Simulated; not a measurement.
# Ge2Ag2Y, BLYP: a self-consistent calculation at fixed positions

Program: an electronic-structure code (development build), plane waves with its own PAW datasets. The cell is a known structure type with other elements put in, then strained and with its atoms displaced. It was generated, and needn't be a real material.

## Input

Lengths are in Å, energies in eV and positions fractional. Keys for the starting density, mixing and convergence are left out.

```yaml
crystal:
  lattice:
    - [-0.07857, 4.382163, 0.001072]
    - [4.312299, -0.07857, -0.009741]
    - [2.12874, 2.15049, -5.368757]
  atoms:
    - { symbol: Ge, position: [0.388386, 0.395035, 0.214905] }
    - { symbol: Ge, position: [0.611141, 0.611168, 0.764592] }
    - { symbol: Ag, position: [0.76069, 0.252974, 0.497181] }
    - { symbol: Ag, position: [0.244192, 0.750565, 0.498515] }
    - { symbol: "Y", position: [0.977163, 0.974725, 0.01042] }
kpoints:
  mp_grid: { grid: [5, 5, 4], shift: [0.0, 0.5, 0.0] }
magnetization:
  spin_polarized: false
scf:
  occupations: { method: fermi_dirac, width: 0.0149 }
  lower_state_search: "off"
hamiltonian:
  pseudopotentials: { kind: paw }
  xc: blyp
basis:
  ecutwfc: 420
```

## Result

- Free energy: -27684.2503 eV per cell, -5536.8501 eV per atom (its zero depends on the PAW datasets)
- Energy extrapolated to zero smearing: -27684.2492 eV per cell
- Valence electrons: 77
- k-points at the start of the run: 51
- Spin: not polarised

Electrons near each atom are the smooth valence density's integral over a sphere (radii in Å: Ge 1.40, Ag 1.40, Y 1.40). The spheres may overlap, only waves up to 11 Å⁻¹ are summed, and the values aren't ionic charges.

| Atom | Electrons |
|---|---|
| Ge 1 | 13.15 |
| Ge 2 | 13.17 |
| Ag 3 | 18.25 |
| Ag 4 | 18.24 |
| Y 5 | 8.76 |

Long-wave Fourier components of the smooth valence density, as its integral over the cell times exp(-iG·r), in electrons:

| h k l | d, Å | Re | Im |
|---|---|---|---|
| 0 0 1 | 5.364 | -21.0 | -0.75 |
| 1 0 0 | 4.056 | -8.77 | 0.95 |
| 1 0 1 | 4.055 | -11.4 | -0.56 |
| 0 1 1 | 4.006 | -9.64 | -0.09 |
| 0 1 0 | 3.993 | -10.9 | 1.44 |
| 1 -1 0 | 3.129 | -0.73 | 0.44 |
| 1 1 1 | 3.018 | -0.95 | 2.47 |
| 1 0 -1 | 2.771 | 12.8 | 0.42 |
| 1 0 2 | 2.770 | 15.5 | 1.34 |
| 0 1 2 | 2.758 | 14.8 | 1.23 |
| 0 1 -1 | 2.746 | 14.0 | 0.28 |
| 1 -1 -1 | 2.707 | 30.3 | -0.28 |
| 1 -1 1 | 2.699 | 31.0 | 0.12 |
| 0 0 2 | 2.682 | 10.4 | -2.22 |

This state isn't known to be the ground state.
